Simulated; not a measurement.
# Dy2Mg2, PBE: a self-consistent calculation at fixed positions

Program: an electronic-structure code (development build), plane waves with its own PAW datasets. The cell is a known structure type with other elements put in, at an estimated volume. It was generated, and needn't be a real material.

## Input

Lengths are in Å, energies in eV and positions fractional. Keys for the starting density, mixing and convergence are left out.

```yaml
crystal:
  lattice:
    - [7.536178, 0.0, 0.0]
    - [0.0, 3.768089, 0.0]
    - [0.0, 0.0, 3.768089]
  atoms:
    - { symbol: Dy, position: [0.25, 0.5, 0.5], spin: 4.02, spin_axis: [0.0, 0.0, 1.0] }
    - { symbol: Mg, position: [0.0, 0.0, 0.0] }
    - { symbol: Dy, position: [0.75, 0.5, 0.5], spin: 4.02, spin_axis: [1.0, 0.0, 0.0] }
    - { symbol: Mg, position: [0.5, 0.0, 0.0] }
kpoints:
  mp_grid: { grid: [3, 5, 5], shift: [0.5, 0.0, 0.0] }
magnetization:
  noncollinear: true
  spin_orbit: false
scf:
  occupations: { method: fermi_dirac }
hamiltonian:
  pseudopotentials: { kind: paw }
  xc: pbe
basis:
  ecutwfc: 420
```

## Result

The moments were held by a constraint that the input above leaves out: spin_locking {"lock_directions": true}.

- Free energy: -25058.5780 eV per cell, -6264.6445 eV per atom (its zero depends on the PAW datasets)
- Energy extrapolated to zero smearing: -25058.3463 eV per cell
- Valence electrons: 60
- k-points at the start of the run: 12
- Spin: spinor wavefunctions
- Total spin moment of the cell: about (4.9, 0.0, 4.9) μB

Electrons near each atom are the smooth valence density's integral over a sphere (radii in Å: Dy 1.40, Mg 1.40). The spheres may overlap, only waves up to 11 Å⁻¹ are summed, and the values aren't ionic charges. The spin moments are the program's own, under a smooth weight round each atom that overlaps its neighbours', so an atom can show some of a neighbour's spin and they needn't add up to the total.

| Atom | Electrons | Spin moment (x, y, z), μB |
|---|---|---|
| Dy 1 | 17.80 | 0.00, 0.00, 4.51 |
| Mg 2 | 8.99 | 0.01, 0.00, 0.01 |
| Dy 3 | 17.80 | 4.51, 0.00, 0.00 |
| Mg 4 | 8.99 | 0.01, 0.00, 0.01 |

Long-wave Fourier components of the smooth valence density, as its integral over the cell times exp(-iG·r), in electrons:

| h k l | d, Å | Re | Im |
|---|---|---|---|
| 0 0 1 | 3.768 | -13.3 | 0.00 |
| 0 1 0 | 3.768 | -13.3 | 0.00 |
| 2 0 0 | 3.768 | -13.2 | 0.00 |
| 0 1 1 | 2.664 | 36.3 | 0.00 |
| 0 1 -1 | 2.664 | 36.3 | 0.00 |
| 2 0 1 | 2.664 | 36.3 | 0.00 |
| 2 0 -1 | 2.664 | 36.3 | 0.00 |
| 2 1 0 | 2.664 | 36.3 | 0.00 |
| 2 -1 0 | 2.664 | 36.3 | 0.00 |
| 2 1 1 | 2.175 | -7.16 | 0.00 |
| 2 1 -1 | 2.175 | -7.16 | 0.00 |
| 2 -1 1 | 2.175 | -7.16 | 0.00 |
| 2 -1 -1 | 2.175 | -7.16 | 0.00 |
| 0 0 2 | 1.884 | 27.2 | 0.00 |

An open f shell has many self-consistent states, and a run often ends in a higher one.
